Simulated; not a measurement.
# Pd2SmAl3, PBE: a self-consistent calculation at fixed positions

Program: an electronic-structure code (development build), plane waves with its own PAW datasets. The cell is strained, with displaced atoms. It was generated, and needn't be a real material.

## Input

Lengths are in Å, energies in eV and positions fractional. Keys for the starting density, mixing and convergence are left out.

```yaml
crystal:
  lattice:
    - [2.77102, 4.755486, 0.106497]
    - [-2.681902, 4.704033, 0.03459]
    - [0.055788, 0.063197, 4.250847]
  atoms:
    - { symbol: Pd, position: [0.332804, 0.315757, 0.002997] }
    - { symbol: Pd, position: [0.673235, 0.663955, 0.999657] }
    - { symbol: Sm, position: [0.003915, 0.004091, 0.99258] }
    - { symbol: Al, position: [0.503818, 0.496098, 0.500515] }
    - { symbol: Al, position: [0.495018, 0.009387, 0.489953] }
    - { symbol: Al, position: [0.008041, 0.497533, 0.51681] }
kpoints:
  mp_grid: { grid: [4, 4, 4], shift: [0.0, 0.0, 0.0] }
magnetization:
  spin_polarized: false
scf:
  occupations: { method: fermi_dirac }
  lower_state_search: "off"
hamiltonian:
  pseudopotentials: { kind: paw }
  xc: pbe
basis:
  ecutwfc: 420
```

## Result

- Free energy: -23802.9468 eV per cell, -3967.1578 eV per atom (its zero depends on the PAW datasets)
- Energy extrapolated to zero smearing: -23802.5263 eV per cell
- Valence electrons: 61
- k-points at the start of the run: 36
- Spin: not polarised

Electrons near each atom are the smooth valence density's integral over a sphere (radii in Å: Pd 1.40, Sm 1.40, Al 1.40). The spheres may overlap, only waves up to 11 Å⁻¹ are summed, and the values aren't ionic charges.

| Atom | Electrons |
|---|---|
| Pd 1 | 17.46 |
| Pd 2 | 17.42 |
| Sm 3 | 13.65 |
| Al 4 | 2.22 |
| Al 5 | 2.30 |
| Al 6 | 2.26 |

Long-wave Fourier components of the smooth valence density, as its integral over the cell times exp(-iG·r), in electrons:

| h k l | d, Å | Re | Im |
|---|---|---|---|
| 1 0 0 | 4.760 | -3.94 | -0.12 |
| 1 1 0 | 4.728 | -6.27 | -1.26 |
| 0 1 0 | 4.685 | -3.26 | -1.35 |
| 0 0 1 | 4.248 | 36.1 | 0.35 |
| 1 0 1 | 3.230 | -2.13 | 0.71 |
| 1 1 1 | 3.207 | -3.62 | -0.61 |
| 0 1 -1 | 3.159 | -1.21 | -1.25 |
| 0 1 1 | 3.135 | -1.68 | -0.48 |
| 1 1 -1 | 3.115 | -4.10 | -1.62 |
| 1 0 -1 | 3.112 | -1.78 | -0.58 |
| 2 1 0 | 2.750 | 29.0 | 0.01 |
| 1 -1 0 | 2.725 | 28.8 | -1.80 |
| 1 2 0 | 2.707 | 28.4 | 1.74 |
| 2 0 0 | 2.380 | -3.24 | 0.05 |

This state isn't known to be the ground state.
